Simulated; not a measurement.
# LaO2F, revPBE: a self-consistent calculation at fixed positions

Program: an electronic-structure code (development build), plane waves with its own PAW datasets. The system is an isolated atom, molecule or cluster in a periodic box.

## Input

Lengths are in Å, energies in eV and positions fractional. Keys for the starting density, mixing and convergence are left out.

```yaml
crystal:
  lattice:
    - [11.754148, 0.0, 0.0]
    - [0.0, 10.5239, 0.0]
    - [0.0, 0.0, 11.198673]
  atoms:
    - { symbol: La, position: [0.480617377, 0.467284312, 0.512974365] }
    - { symbol: O, position: [0.664995721, 0.380740414, 0.515866839] }
    - { symbol: O, position: [0.437222752, 0.625833596, 0.648378888] }
    - { symbol: F, position: [0.335004279, 0.374166404, 0.351621112] }
kpoints:
  mp_grid: { grid: [1, 1, 1], shift: [0.0, 0.0, 0.0] }
magnetization:
  spin_polarized: false
scf:
  occupations: { method: fermi_dirac, width: 0.087 }
  lower_state_search: "off"
hamiltonian:
  pseudopotentials: { kind: paw }
  xc: revpbe
basis:
  ecutwfc: 420
```

## Result

- Free energy: -8200.5539 eV per cell, -2050.1385 eV per atom (its zero depends on the PAW datasets)
- Energy extrapolated to zero smearing: -8200.3698 eV per cell
- Valence electrons: 30
- k-points at the start of the run: 1
- Spin: not polarised

Electrons near each atom are the smooth valence density's integral over a sphere (radii in Å: La 1.40, O 0.95, F 0.96). The spheres may overlap, only waves up to 11 Å⁻¹ are summed, and the values aren't ionic charges.

| Atom | Electrons |
|---|---|
| La 1 | 8.14 |
| O 2 | 5.31 |
| O 3 | 5.33 |
| F 4 | 6.55 |

Long-wave Fourier components of the smooth valence density, as its integral over the cell times exp(-iG·r), in electrons:

| h k l | d, Å | Re | Im |
|---|---|---|---|
| 1 0 0 | 11.754 | -21.7 | -4.41 |
| 0 0 1 | 11.199 | -23.3 | 0.52 |
| 0 1 0 | 10.524 | -22.8 | -6.81 |
| 1 0 1 | 8.108 | 13.5 | -1.75 |
| 1 0 -1 | 8.108 | 20.5 | 3.47 |
| 1 1 0 | 7.840 | 17.6 | 5.54 |
| 1 -1 0 | 7.840 | 16.2 | 0.74 |
| 0 1 1 | 7.669 | 11.0 | 5.72 |
| 0 1 -1 | 7.669 | 25.1 | 6.78 |
| 1 1 1 | 6.423 | -8.00 | 3.51 |
| 1 1 -1 | 6.423 | -22.6 | -10.5 |
| 1 -1 1 | 6.423 | -14.4 | -1.00 |
| 1 -1 -1 | 6.423 | -9.44 | 5.25 |
| 2 0 0 | 5.877 | 5.31 | 6.87 |

This state isn't known to be the ground state.
